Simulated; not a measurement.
# AgCl2V, HSE06: a self-consistent calculation at fixed positions

Program: an electronic-structure code (development build), plane waves with its own PAW datasets. The cell is a known structure type with other elements put in, at an estimated volume. It was generated, and needn't be a real material.

## Input

Lengths are in Å, energies in eV and positions fractional. Keys for the starting density, mixing and convergence are left out.

```yaml
crystal:
  lattice:
    - [3.71245284, 0.0, 0.0]
    - [-1.85622642, 3.21508109, 0.0]
    - [-1.85622642, 1.07169, 7.56962491]
  atoms:
    - { symbol: Ag, position: [0.0, 0.0, 0.0], spin: 0.0 }
    - { symbol: Cl, position: [0.1112, 0.8888, 0.3336], spin: 0.0 }
    - { symbol: Cl, position: [0.8888, 0.1112, 0.6664], spin: 0.0 }
    - { symbol: V, position: [0.5, 0.5, 0.5], spin: 1.4 }
  symmetry: { detect: false, time_reversal: true }
kpoints:
  mp_grid: { grid: [3, 3, 1], shift: [0, 0, 0] }
magnetization:
  spin_polarized: true
scf:
  occupations: { method: fermi_dirac, width: 0.0399 }
hamiltonian:
  pseudopotentials: { kind: paw }
  xc: hse06
basis:
  ecutwfc: 420
```

## Result

The hybrid ran on the mesh above. Its free energy and density were then corrected to a 6×6×3 mesh, by adding the change that a PBE run showed between the two meshes.

- Free energy: -12668.2918 eV per cell, -3167.0730 eV per atom (its zero depends on the PAW datasets)
- Valence electrons: 46
- k-points at the start of the run: 5
- Spin: collinear
- Total spin moment of the cell: about 3.2 μB

Electrons near each atom are the smooth valence density's integral over a sphere (radii in Å: Ag 1.40, Cl 1.28, V 1.40). The spheres may overlap, only waves up to 11 Å⁻¹ are summed, and the values aren't ionic charges. The spin moments are the program's own, from other spheres that don't overlap.

| Atom | Electrons | Spin moment, μB |
|---|---|---|
| Ag 1 | 17.93 | 0.08 |
| Cl 2 | 6.35 | 0.03 |
| Cl 3 | 6.35 | 0.03 |
| V 4 | 11.99 | 2.52 |

Long-wave Fourier components of the smooth valence density, as its integral over the cell times exp(-iG·r), in electrons:

| h k l | d, Å | Re | Im |
|---|---|---|---|
| 0 0 1 | 7.570 | -0.39 | 0.00 |
| 0 0 2 | 3.785 | 19.8 | 0.00 |
| 0 1 0 | 3.183 | 10.3 | 0.00 |
| 1 0 0 | 3.183 | 10.3 | 0.00 |
| 1 -1 -1 | 3.183 | 10.3 | 0.00 |
| 0 1 1 | 3.094 | 22.7 | 0.00 |
| 1 -1 0 | 3.094 | 22.7 | 0.00 |
| 1 0 -1 | 3.094 | 22.7 | 0.00 |
| 0 1 -1 | 2.798 | 14.0 | 0.00 |
| 1 0 1 | 2.798 | 14.0 | 0.00 |
| 1 -1 -2 | 2.798 | 14.0 | 0.00 |
| 0 1 2 | 2.624 | -1.45 | 0.00 |
| 1 0 -2 | 2.624 | -1.45 | 0.00 |
| 1 -1 1 | 2.624 | -1.45 | 0.00 |

This state isn't known to be the ground state.
